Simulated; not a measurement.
# Fe4TmCs2, r2SCAN: a self-consistent calculation at fixed positions

Program: an electronic-structure code (development build), plane waves with its own PAW datasets. The cell is a known structure type with other elements put in, at an estimated volume. It was generated, and needn't be a real material.

## Input

Lengths are in Å, energies in eV and positions fractional. Keys for the starting density, mixing and convergence are left out.

```yaml
crystal:
  lattice:
    - [0.0, 4.906458, 0.0]
    - [4.906458, 0.0, 0.0]
    - [2.453229, 2.453229, -7.783426]
  atoms:
    - { symbol: Fe, position: [0.1586, 0.1586, 0.6828] }
    - { symbol: Fe, position: [0.8414, 0.8414, 0.3172] }
    - { symbol: Tm, position: [0.0, 0.0, 0.0] }
    - { symbol: Cs, position: [0.3554, 0.3554, 0.2892] }
    - { symbol: Cs, position: [0.6446, 0.6446, 0.7108] }
    - { symbol: Fe, position: [0.0, 0.5, 0.0] }
    - { symbol: Fe, position: [0.5, 0.0, 0.0] }
kpoints:
  mp_grid: { grid: [4, 4, 3], shift: [0.0, 0.0, 0.5] }
magnetization:
  spin_polarized: false
scf:
  occupations: { method: fermi_dirac }
  lower_state_search: standard
hamiltonian:
  pseudopotentials: { kind: paw }
  xc: r2scan
basis:
  ecutwfc: 500
```

## Result

- Free energy: -42217.7389 eV per cell, -6031.1056 eV per atom (its zero depends on the PAW datasets)
- Energy extrapolated to zero smearing: -42217.2752 eV per cell
- Valence electrons: 105
- k-points at the start of the run: 17
- Spin: not polarised

Electrons near each atom are the smooth valence density's integral over a sphere (radii in Å: Fe 1.40, Tm 1.40, Cs 1.40). The spheres may overlap, only waves up to 11 Å⁻¹ are summed, and the values aren't ionic charges.

| Atom | Electrons |
|---|---|
| Fe 1 | 15.22 |
| Fe 2 | 15.22 |
| Tm 3 | 21.56 |
| Cs 4 | 6.70 |
| Cs 5 | 6.70 |
| Fe 6 | 15.42 |
| Fe 7 | 15.42 |

Long-wave Fourier components of the smooth valence density, as its integral over the cell times exp(-iG·r), in electrons:

| h k l | d, Å | Re | Im |
|---|---|---|---|
| 0 0 1 | 7.783 | 35.8 | 0.00 |
| 0 1 0 | 4.679 | 27.5 | 0.00 |
| 0 1 1 | 4.679 | 27.5 | 0.00 |
| 1 0 0 | 4.679 | 27.5 | 0.00 |
| 1 0 1 | 4.679 | 27.5 | 0.00 |
| 0 0 2 | 3.892 | 18.5 | 0.00 |
| 0 1 2 | 3.565 | -0.06 | 0.00 |
| 0 1 -1 | 3.565 | -0.06 | 0.00 |
| 1 0 2 | 3.565 | -0.06 | 0.00 |
| 1 0 -1 | 3.565 | -0.06 | 0.00 |
| 1 1 1 | 3.469 | 24.7 | 0.00 |
| 1 -1 0 | 3.469 | 24.7 | 0.00 |
| 1 1 0 | 3.169 | -18.6 | 0.00 |
| 1 1 2 | 3.169 | -18.6 | 0.00 |

This state isn't known to be the ground state.
